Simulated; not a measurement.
# Co2RuNb, r2SCAN: a self-consistent calculation at fixed positions

Program: an electronic-structure code (development build), plane waves with its own PAW datasets. The cell is a known structure type with other elements put in, then strained and with its atoms displaced. It was generated, and needn't be a real material.

## Input

Lengths are in Å, energies in eV and positions fractional. Keys for the starting density, mixing and convergence are left out.

```yaml
crystal:
  lattice:
    - [-0.003728, 3.02231, 3.020237]
    - [2.993804, 0.001041, 3.015469]
    - [2.956213, 2.979951, 0.038631]
  atoms:
    - { symbol: Co, position: [0.242365, 0.200212, 0.214879] }
    - { symbol: Co, position: [0.709891, 0.732368, 0.776187] }
    - { symbol: Ru, position: [0.009341, 0.054315, 0.983742] }
    - { symbol: Nb, position: [0.453009, 0.464859, 0.55879] }
kpoints:
  mp_grid: { grid: [5, 5, 5], shift: [0.5, 0.0, 0.0] }
magnetization:
  spin_polarized: false
scf:
  occupations: { method: fermi_dirac }
  lower_state_search: "off"
hamiltonian:
  pseudopotentials: { kind: paw }
  xc: r2scan
basis:
  ecutwfc: 500
```

## Result

- Free energy: -20715.3085 eV per cell, -5178.8271 eV per atom (its zero depends on the PAW datasets)
- Energy extrapolated to zero smearing: -20715.2045 eV per cell
- Valence electrons: 63
- k-points at the start of the run: 63
- Spin: not polarised

Electrons near each atom are the smooth valence density's integral over a sphere (radii in Å: Co 1.39, Ru 1.40, Nb 1.40). The spheres may overlap, only waves up to 11 Å⁻¹ are summed, and the values aren't ionic charges.

| Atom | Electrons |
|---|---|
| Co 1 | 17.50 |
| Co 2 | 17.17 |
| Ru 3 | 15.54 |
| Nb 4 | 11.65 |

Long-wave Fourier components of the smooth valence density, as its integral over the cell times exp(-iG·r), in electrons:

| h k l | d, Å | Re | Im |
|---|---|---|---|
| 1 0 0 | 3.474 | 0.63 | -3.35 |
| 1 1 1 | 3.468 | -2.13 | -6.32 |
| 0 1 0 | 3.467 | 5.27 | -4.81 |
| 0 0 1 | 3.409 | 8.65 | 4.08 |
| 1 0 1 | 3.000 | -8.38 | -4.58 |
| 1 1 0 | 2.998 | -8.91 | -9.41 |
| 0 1 1 | 2.977 | -7.47 | -9.06 |
| 2 1 1 | 2.136 | 27.0 | 9.90 |
| 1 -1 0 | 2.128 | 29.9 | 0.86 |
| 1 2 1 | 2.125 | 24.7 | 8.61 |
| 0 1 -1 | 2.105 | 28.4 | 3.18 |
| 1 0 -1 | 2.100 | 28.2 | 3.77 |
| 1 1 2 | 2.098 | 26.9 | 5.42 |
| 2 0 1 | 1.820 | 2.00 | -0.71 |

This state isn't known to be the ground state.
